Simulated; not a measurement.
# Os2LiSi2, a composed functional +U: a self-consistent calculation at fixed positions

Program: an electronic-structure code (development build), plane waves with its own PAW datasets. The cell is a known structure type with other elements put in, at an estimated volume. It was generated, and needn't be a real material.

## Input

Lengths are in Å, energies in eV and positions fractional. Keys for the starting density, mixing and convergence are left out.

```yaml
crystal:
  lattice:
    - [0.0, 3.855618, 0.0]
    - [3.855618, 0.0, 0.0]
    - [1.927809, 1.927809, -4.479862]
  atoms:
    - { symbol: Os, position: [0.75, 0.25, 0.5] }
    - { symbol: Os, position: [0.25, 0.75, 0.5] }
    - { symbol: Li, position: [0.0, 0.0, 0.0] }
    - { symbol: Si, position: [0.375, 0.375, 0.25] }
    - { symbol: Si, position: [0.625, 0.625, 0.75] }
kpoints:
  mp_grid: { grid: [5, 5, 4], shift: [0.5, 0.5, 0.5] }
magnetization:
  spin_polarized: false
scf:
  occupations: { method: fermi_dirac }
  lower_state_search: "off"
hamiltonian:
  pseudopotentials: { kind: paw }
  xc: { exchange: { rpbe: 0.6, pbe: 0.4 }, correlation: pbesol }
  hubbard:
    projectors: all-electron-ortho-atomic
    sites: [{ species: Os, l: d, u: 1.51, j: 0.91 }]
basis:
  ecutwfc: 420
```

## Result

- Free energy: -24298.1428 eV per cell, -4859.6286 eV per atom (its zero depends on the PAW datasets)
- Energy extrapolated to zero smearing: -24298.1083 eV per cell
- Valence electrons: 43
- k-points at the start of the run: 30
- Spin: not polarised

Electrons near each atom are the smooth valence density's integral over a sphere (radii in Å: Os 1.40, Li 1.40, Si 1.40). The spheres may overlap, only waves up to 11 Å⁻¹ are summed, and the values aren't ionic charges.

| Atom | Electrons |
|---|---|
| Os 1 | 15.70 |
| Os 2 | 15.70 |
| Li 3 | 2.81 |
| Si 4 | 4.98 |
| Si 5 | 4.98 |

Eigenvalues of the Hubbard occupation matrices (for one spin):

- Os 1 5d: 0.68 0.74 0.74 0.76 0.81
- Os 2 5d: 0.68 0.74 0.74 0.76 0.81

Long-wave Fourier components of the smooth valence density, as its integral over the cell times exp(-iG·r), in electrons:

| h k l | d, Å | Re | Im |
|---|---|---|---|
| 0 0 1 | 4.480 | -22.4 | 0.00 |
| 0 1 0 | 3.542 | -0.31 | 0.00 |
| 0 1 1 | 3.542 | -0.31 | 0.00 |
| 1 0 0 | 3.542 | -0.31 | 0.00 |
| 1 0 1 | 3.542 | -0.31 | 0.00 |
| 1 1 1 | 2.726 | -13.0 | 0.00 |
| 1 -1 0 | 2.726 | -13.0 | 0.00 |
| 0 1 2 | 2.361 | 2.33 | 0.00 |
| 0 1 -1 | 2.361 | 2.33 | 0.00 |
| 1 0 2 | 2.361 | 2.33 | 0.00 |
| 1 0 -1 | 2.361 | 2.33 | 0.00 |
| 1 1 0 | 2.329 | 14.8 | 0.00 |
| 1 1 2 | 2.329 | 14.8 | 0.00 |
| 1 -1 1 | 2.329 | 14.8 | 0.00 |

This state isn't known to be the ground state.
